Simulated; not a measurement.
# HgSi2Ni2, r2SCANh: a self-consistent calculation at fixed positions

Program: an electronic-structure code (development build), plane waves with its own PAW datasets. The cell is a known structure type with other elements put in, at an estimated volume. It was generated, and needn't be a real material.

## Input

Lengths are in Å, energies in eV and positions fractional. Keys for the starting density, mixing and convergence are left out.

```yaml
crystal:
  lattice:
    - [0.0, 3.847358, 0.0]
    - [3.847358, 0.0, 0.0]
    - [1.923679, 1.923679, -4.965657]
  atoms:
    - { symbol: Hg, position: [0.0, 0.0, 0.0] }
    - { symbol: Si, position: [0.38, 0.38, 0.24] }
    - { symbol: Si, position: [0.62, 0.62, 0.76] }
    - { symbol: Ni, position: [0.75, 0.25, 0.5] }
    - { symbol: Ni, position: [0.25, 0.75, 0.5] }
kpoints:
  mp_grid: { grid: [3, 3, 2], shift: [0, 0, 0] }
magnetization:
  spin_polarized: false
scf:
  occupations: { method: fermi_dirac }
hamiltonian:
  pseudopotentials: { kind: paw }
  xc: r2scanh
basis:
  ecutwfc: 500
```

## Result

The hybrid ran on the mesh above. Its free energy and density were then corrected to a 5×5×4 mesh, by adding the change that an r2SCAN run showed between the two meshes.

- Free energy: -26792.6564 eV per cell, -5358.5313 eV per atom (its zero depends on the PAW datasets)
- Valence electrons: 64
- k-points at the start of the run: 8
- Spin: not polarised

Electrons near each atom are the smooth valence density's integral over a sphere (radii in Å: Hg 1.40, Si 1.40, Ni 1.38). The spheres may overlap, only waves up to 11 Å⁻¹ are summed, and the values aren't ionic charges.

| Atom | Electrons |
|---|---|
| Hg 1 | 18.64 |
| Si 2 | 3.60 |
| Si 3 | 3.60 |
| Ni 4 | 17.95 |
| Ni 5 | 17.95 |

Long-wave Fourier components of the smooth valence density, as its integral over the cell times exp(-iG·r), in electrons:

| h k l | d, Å | Re | Im |
|---|---|---|---|
| 0 0 1 | 4.966 | -15.4 | 0.00 |
| 0 1 0 | 3.588 | 11.9 | 0.00 |
| 0 1 1 | 3.588 | 11.9 | 0.00 |
| 1 0 0 | 3.588 | 11.9 | 0.00 |
| 1 0 1 | 3.588 | 11.9 | 0.00 |
| 1 1 1 | 2.720 | -13.0 | 0.00 |
| 1 -1 0 | 2.720 | -13.0 | 0.00 |
| 0 1 -1 | 2.509 | 11.2 | 0.00 |
| 1 0 -1 | 2.509 | 11.2 | 0.00 |
| 0 1 2 | 2.509 | 11.2 | 0.00 |
| 1 0 2 | 2.509 | 11.2 | 0.00 |
| 0 0 2 | 2.483 | 34.2 | 0.00 |
| 1 1 0 | 2.386 | 33.9 | 0.00 |
| 1 -1 1 | 2.386 | 34.0 | 0.00 |

This state isn't known to be the ground state.
